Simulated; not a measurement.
# K2H2F4, PBE: a self-consistent calculation at fixed positions

Program: an electronic-structure code (development build), plane waves with its own PAW datasets. The cell is strained, with displaced atoms. It was generated, and needn't be a real material.

## Input

Lengths are in Å, energies in eV and positions fractional. Keys for the starting density, mixing and convergence are left out.

```yaml
crystal:
  lattice:
    - [-2.843111, 2.85391, 3.613634]
    - [2.776235, -2.701462, 3.431026]
    - [2.943944, 2.802295, -3.486706]
  atoms:
    - { symbol: K, position: [0.001455, 0.005321, 0.005542] }
    - { symbol: K, position: [0.49952, 0.506329, 0.004284] }
    - { symbol: H, position: [0.504692, 0.996917, 0.504192] }
    - { symbol: H, position: [0.994708, 0.503669, 0.497501] }
    - { symbol: F, position: [0.64436, 0.147225, 0.786279] }
    - { symbol: F, position: [0.142568, 0.359561, 0.505829] }
    - { symbol: F, position: [0.353539, 0.863118, 0.218664] }
    - { symbol: F, position: [0.857271, 0.642078, 0.497191] }
kpoints:
  mp_grid: { grid: [4, 4, 5], shift: [0.0, 0.0, 0.0] }
magnetization:
  spin_polarized: false
scf:
  occupations: { method: fermi_dirac }
  lower_state_search: "off"
hamiltonian:
  pseudopotentials: { kind: paw }
  xc: pbe
basis:
  ecutwfc: 420
```

## Result

- Free energy: -6344.5500 eV per cell, -793.0688 eV per atom (its zero depends on the PAW datasets)
- Energy extrapolated to zero smearing: -6344.5500 eV per cell
- Valence electrons: 48
- k-points at the start of the run: 42
- Spin: not polarised

Electrons near each atom are the smooth valence density's integral over a sphere (radii in Å: K 1.40, H 0.66, F 0.96). The spheres may overlap, only waves up to 11 Å⁻¹ are summed, and the values aren't ionic charges.

| Atom | Electrons |
|---|---|
| K 1 | 8.21 |
| K 2 | 8.21 |
| H 3 | 0.85 |
| H 4 | 0.98 |
| F 5 | 6.82 |
| F 6 | 6.82 |
| F 7 | 6.82 |
| F 8 | 6.84 |

Long-wave Fourier components of the smooth valence density, as the integral over the cell of the density times exp(-iG·r), in electrons:

| h k l | d, Å | Re | Im |
|---|---|---|---|
| 1 0 0 | 4.505 | 0.18 | -0.10 |
| 1 0 -1 | 4.482 | -0.01 | 0.07 |
| 0 1 0 | 4.394 | -0.06 | -0.17 |
| 0 1 -1 | 4.313 | -0.23 | 0.23 |
| 0 0 1 | 4.093 | 1.60 | -0.31 |
| 1 -1 0 | 3.948 | 1.53 | -0.04 |
| 1 1 -1 | 3.519 | 36.6 | -0.16 |
| 1 -1 -1 | 2.858 | 6.56 | 0.49 |
| 1 -1 1 | 2.825 | 5.47 | -0.02 |
| 1 1 0 | 2.692 | 0.46 | -0.38 |
| 2 0 -1 | 2.688 | 0.06 | -0.05 |
| 1 1 -2 | 2.645 | -0.06 | 0.06 |
| 0 2 -1 | 2.570 | 0.25 | 0.12 |
| 1 0 1 | 2.438 | -14.6 | 0.03 |

This state isn't known to be the ground state.
